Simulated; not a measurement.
# Sb2K4Be, RPBE: a self-consistent calculation at fixed positions

Program: an electronic-structure code (development build), plane waves with its own PAW datasets. The cell is a known structure type with other elements put in, at an estimated volume. It was generated, and needn't be a real material.

## Input

Lengths are in Å, energies in eV and positions fractional. Keys for the starting density, mixing and convergence are left out.

```yaml
crystal:
  lattice:
    - [5.731908, 0.0, 0.0]
    - [-2.865954, 4.963978, 0.0]
    - [0.0, -3.309315, 8.593072]
  atoms:
    - { symbol: Sb, position: [0.07885, 0.1577, 0.23655] }
    - { symbol: Sb, position: [0.92115, 0.8423, 0.76345] }
    - { symbol: K, position: [0.37662, 0.75324, 0.12986] }
    - { symbol: K, position: [0.62338, 0.24676, 0.87014] }
    - { symbol: K, position: [0.20862, 0.41724, 0.62586] }
    - { symbol: K, position: [0.79138, 0.58276, 0.37414] }
    - { symbol: Be, position: [0.0, 0.0, 0.0] }
kpoints:
  mp_grid: { grid: [4, 4, 2], shift: [0.0, 0.5, 0.0] }
magnetization:
  spin_polarized: false
scf:
  occupations: { method: fermi_dirac }
  lower_state_search: "off"
hamiltonian:
  pseudopotentials: { kind: paw }
  xc: rpbe
basis:
  ecutwfc: 420
```

## Result

- Free energy: -19249.6367 eV per cell, -2749.9481 eV per atom (its zero depends on the PAW datasets)
- Energy extrapolated to zero smearing: -19249.6367 eV per cell
- Valence electrons: 68
- k-points at the start of the run: 12
- Spin: not polarised

Electrons near each atom are the smooth valence density's integral over a sphere (radii in Å: Sb 1.40, K 1.40, Be 1.31). The spheres may overlap, only waves up to 11 Å⁻¹ are summed, and the values aren't ionic charges.

| Atom | Electrons |
|---|---|
| Sb 1 | 13.39 |
| Sb 2 | 13.39 |
| K 3 | 7.85 |
| K 4 | 7.85 |
| K 5 | 7.86 |
| K 6 | 7.86 |
| Be 7 | 2.48 |

Long-wave Fourier components of the smooth valence density, as its integral over the cell times exp(-iG·r), in electrons:

| h k l | d, Å | Re | Im |
|---|---|---|---|
| 0 0 1 | 8.593 | 3.84 | 0.00 |
| 0 1 -1 | 4.874 | 16.6 | 0.00 |
| 1 0 0 | 4.874 | 16.6 | 0.00 |
| 1 -1 0 | 4.874 | 16.6 | 0.00 |
| 0 1 0 | 4.632 | 2.90 | 0.00 |
| 1 0 -1 | 4.632 | 2.90 | 0.00 |
| 1 -1 1 | 4.632 | 2.90 | 0.00 |
| 0 0 2 | 4.296 | -22.6 | 0.00 |
| 0 1 -2 | 3.933 | -13.9 | 0.00 |
| 1 0 1 | 3.933 | -13.9 | 0.00 |
| 1 -1 -1 | 3.933 | -13.9 | 0.00 |
| 0 1 1 | 3.576 | 4.54 | 0.00 |
| 1 0 -2 | 3.576 | 4.54 | 0.00 |
| 1 -1 2 | 3.576 | 4.54 | 0.00 |

This state isn't known to be the ground state.
